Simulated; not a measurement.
# Pd4As4S4, a composed functional: a self-consistent calculation at fixed positions

Program: an electronic-structure code (development build), plane waves with its own PAW datasets. The cell is a known structure type with other elements put in, at an estimated volume. It was generated, and needn't be a real material.

## Input

Lengths are in Å, energies in eV and positions fractional. Keys for the starting density, mixing and convergence are left out.

```yaml
crystal:
  lattice:
    - [5.985515, 0.0, 0.0]
    - [0.0, 5.985515, 0.0]
    - [0.0, 0.0, 5.985515]
  atoms:
    - { symbol: Pd, position: [0.9939, 0.9939, 0.9939] }
    - { symbol: Pd, position: [0.5061, 0.0061, 0.4939] }
    - { symbol: Pd, position: [0.4939, 0.5061, 0.0061] }
    - { symbol: Pd, position: [0.0061, 0.4939, 0.5061] }
    - { symbol: As, position: [0.61403, 0.61403, 0.61403] }
    - { symbol: As, position: [0.88597, 0.38597, 0.11403] }
    - { symbol: As, position: [0.11403, 0.88597, 0.38597] }
    - { symbol: As, position: [0.38597, 0.11403, 0.88597] }
    - { symbol: S, position: [0.3838, 0.3838, 0.3838] }
    - { symbol: S, position: [0.1162, 0.6162, 0.8838] }
    - { symbol: S, position: [0.8838, 0.1162, 0.6162] }
    - { symbol: S, position: [0.6162, 0.8838, 0.1162] }
kpoints:
  mp_grid: { grid: [3, 3, 3], shift: [0.5, 0.5, 0.5] }
magnetization:
  spin_polarized: false
scf:
  occupations: { method: cold, width: 0.0692 }
  lower_state_search: "off"
hamiltonian:
  pseudopotentials: { kind: paw }
  xc: { exchange: { b88: 0.64, slater: 0.36 }, correlation: lyp }
basis:
  ecutwfc: 420
```

## Result

- Free energy: -50499.6567 eV per cell, -4208.3047 eV per atom (its zero depends on the PAW datasets)
- Energy extrapolated to zero smearing: -50499.6582 eV per cell
- Valence electrons: 156
- k-points at the start of the run: 4
- Spin: not polarised

Electrons near each atom are the smooth valence density's integral over a sphere (radii in Å: Pd 1.40, As 1.40, S 1.32). The spheres may overlap, only waves up to 11 Å⁻¹ are summed, and the values aren't ionic charges.

| Atom | Electrons |
|---|---|
| Pd 1 | 17.47 |
| Pd 2 | 17.47 |
| Pd 3 | 17.47 |
| Pd 4 | 17.47 |
| As 5 | 14.02 |
| As 6 | 14.02 |
| As 7 | 14.02 |
| As 8 | 14.02 |
| S 9 | 5.37 |
| S 10 | 5.37 |
| S 11 | 5.37 |
| S 12 | 5.37 |

Long-wave Fourier components of the smooth valence density, as its integral over the cell times exp(-iG·r), in electrons:

| h k l | d, Å | Re | Im |
|---|---|---|---|
| 0 1 1 | 4.232 | 0.00 | -13.7 |
| 0 1 -1 | 4.232 | 0.00 | -13.7 |
| 1 0 1 | 4.232 | 0.00 | -13.7 |
| 1 0 -1 | 4.232 | 0.00 | 13.7 |
| 1 1 0 | 4.232 | 0.00 | -13.7 |
| 1 -1 0 | 4.232 | 0.00 | -13.7 |
| 1 1 1 | 3.456 | 27.4 | -8.55 |
| 1 1 -1 | 3.456 | 27.4 | 8.55 |
| 1 -1 1 | 3.456 | 27.4 | 8.55 |
| 1 -1 -1 | 3.456 | 27.4 | -8.55 |
| 0 0 2 | 2.993 | 52.9 | 0.00 |
| 0 2 0 | 2.993 | 52.9 | 0.00 |
| 2 0 0 | 2.993 | 52.9 | 0.00 |
| 0 1 2 | 2.677 | 0.00 | 24.5 |

This state isn't known to be the ground state.
